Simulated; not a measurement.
# SmTe, PBE0: a self-consistent calculation at fixed positions

Program: an electronic-structure code (development build), plane waves with its own PAW datasets. The cell is a known structure type with other elements put in, at an estimated volume. It was generated, and needn't be a real material.

## Input

Lengths are in Å, energies in eV and positions fractional. Keys for the starting density, mixing and convergence are left out.

```yaml
crystal:
  lattice:
    - [0.0, 3.215554, 3.215554]
    - [3.215554, 0.0, 3.215554]
    - [3.215554, 3.215554, 0.0]
  atoms:
    - { symbol: Sm, position: [0.0, 0.0, 0.0] }
    - { symbol: Te, position: [0.5, 0.5, 0.5] }
kpoints:
  mp_grid: { grid: [3, 3, 3], shift: [0, 0, 0] }
magnetization:
  spin_polarized: false
scf:
  occupations: { method: fermi_dirac }
hamiltonian:
  pseudopotentials: { kind: paw }
  xc: pbe0
basis:
  ecutwfc: 420
```

## Result

The hybrid ran on the mesh above. Its free energy and density were then corrected to a 5×5×5 mesh, by adding the change that a PBE run showed between the two meshes.

- Free energy: -15226.5866 eV per cell, -7613.2933 eV per atom (its zero depends on the PAW datasets)
- Valence electrons: 32
- Spin: not polarised

Electrons near each atom are the smooth valence density's integral over a sphere (radii in Å: Sm 1.40, Te 1.40). The spheres may overlap, only waves up to 11 Å⁻¹ are summed, and the values aren't ionic charges.

| Atom | Electrons |
|---|---|
| Sm 1 | 13.76 |
| Te 2 | 14.31 |

Long-wave Fourier components of the smooth valence density, as its integral over the cell times exp(-iG·r), in electrons:

| h k l | d, Å | Re | Im |
|---|---|---|---|
| 1 1 1 | 3.713 | -0.70 | 0.00 |
| 0 0 1 | 3.713 | -0.70 | 0.00 |
| 0 1 0 | 3.713 | -0.71 | 0.00 |
| 1 0 0 | 3.713 | -0.71 | 0.00 |
| 0 1 1 | 3.216 | 19.4 | 0.00 |
| 1 0 1 | 3.216 | 19.4 | 0.00 |
| 1 1 0 | 3.216 | 19.4 | 0.00 |
| 1 1 2 | 2.274 | 13.4 | 0.00 |
| 1 -1 0 | 2.274 | 13.5 | 0.00 |
| 0 1 -1 | 2.274 | 13.4 | 0.00 |
| 1 0 -1 | 2.274 | 13.4 | 0.00 |
| 1 2 1 | 2.274 | 13.4 | 0.00 |
| 2 1 1 | 2.274 | 13.4 | 0.00 |
| 1 -1 1 | 1.939 | -0.65 | 0.00 |

This state isn't known to be the ground state.
